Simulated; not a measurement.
# TlS2Cr, r2SCAN: a self-consistent calculation at fixed positions

Program: an electronic-structure code (development build), plane waves with its own PAW datasets. The cell is a slab in vacuum. It was generated, and needn't be a real material.

## Input

Lengths are in Å, energies in eV and positions fractional. Keys for the starting density, mixing and convergence are left out.

```yaml
crystal:
  lattice:
    - [7.649173, 0.0, 0.0]
    - [-2.505065, 8.568573, 0.0]
    - [0.0, 0.0, 17.7296823]
  atoms:
    - { symbol: Tl, position: [0.507117, 0.392492, 0.50789861] }
    - { symbol: S, position: [0.179848, 0.537528, 0.49274076] }
    - { symbol: Cr, position: [0.008434, 0.288071, 0.52057799] }
    - { symbol: S, position: [0.840377, 0.675028, 0.47942201] }
kpoints:
  mp_grid: { grid: [3, 2, 1], shift: [0.0, 0.0, 0.0] }
magnetization:
  spin_polarized: true
scf:
  occupations: { method: fermi_dirac }
hamiltonian:
  pseudopotentials: { kind: paw }
  xc: r2scan
efield:
  axis: 3
  dipole_correction: true
basis:
  ecutwfc: 500
```

## Result

- Free energy: -16648.4552 eV per cell, -4162.1138 eV per atom (its zero depends on the PAW datasets)
- Energy extrapolated to zero smearing: -16648.4157 eV per cell
- Valence electrons: 39
- k-points at the start of the run: 4
- Spin: collinear
- Total spin moment of the cell: about 3.0 μB

Electrons near each atom are the smooth valence density's integral over a sphere (radii in Å: Tl 1.40, S 1.32, Cr 1.40). The spheres may overlap, only waves up to 11 Å⁻¹ are summed, and the values aren't ionic charges. The spin moments are the program's own, from other spheres that don't overlap.

| Atom | Electrons | Spin moment, μB |
|---|---|---|
| Tl 1 | 11.11 | 0.00 |
| S 2 | 5.10 | -0.42 |
| Cr 3 | 12.84 | 3.68 |
| S 4 | 4.87 | -1.06 |

Long-wave Fourier components of the smooth valence density, as its integral over the cell times exp(-iG·r), in electrons:

| h k l | d, Å | Re | Im |
|---|---|---|---|
| 0 0 1 | 17.730 | -38.1 | 1.30 |
| 0 0 2 | 8.865 | 35.4 | -2.55 |
| 0 1 0 | 8.569 | -20.3 | -13.5 |
| 0 1 1 | 7.715 | 22.4 | 13.0 |
| 0 1 -1 | 7.715 | 17.2 | 13.6 |
| 1 0 0 | 7.342 | 6.64 | -0.68 |
| 1 0 1 | 6.783 | -5.99 | 1.26 |
| 1 0 -1 | 6.783 | -6.87 | 0.11 |
| 1 -1 0 | 6.558 | 5.24 | 4.59 |
| 0 1 2 | 6.161 | -23.4 | -12.2 |
| 0 1 -2 | 6.161 | -13.5 | -13.4 |
| 1 -1 1 | 6.151 | -6.70 | -4.61 |
| 1 -1 -1 | 6.151 | -3.58 | -4.44 |
| 0 0 3 | 5.910 | -31.4 | 3.69 |

This state isn't known to be the ground state.
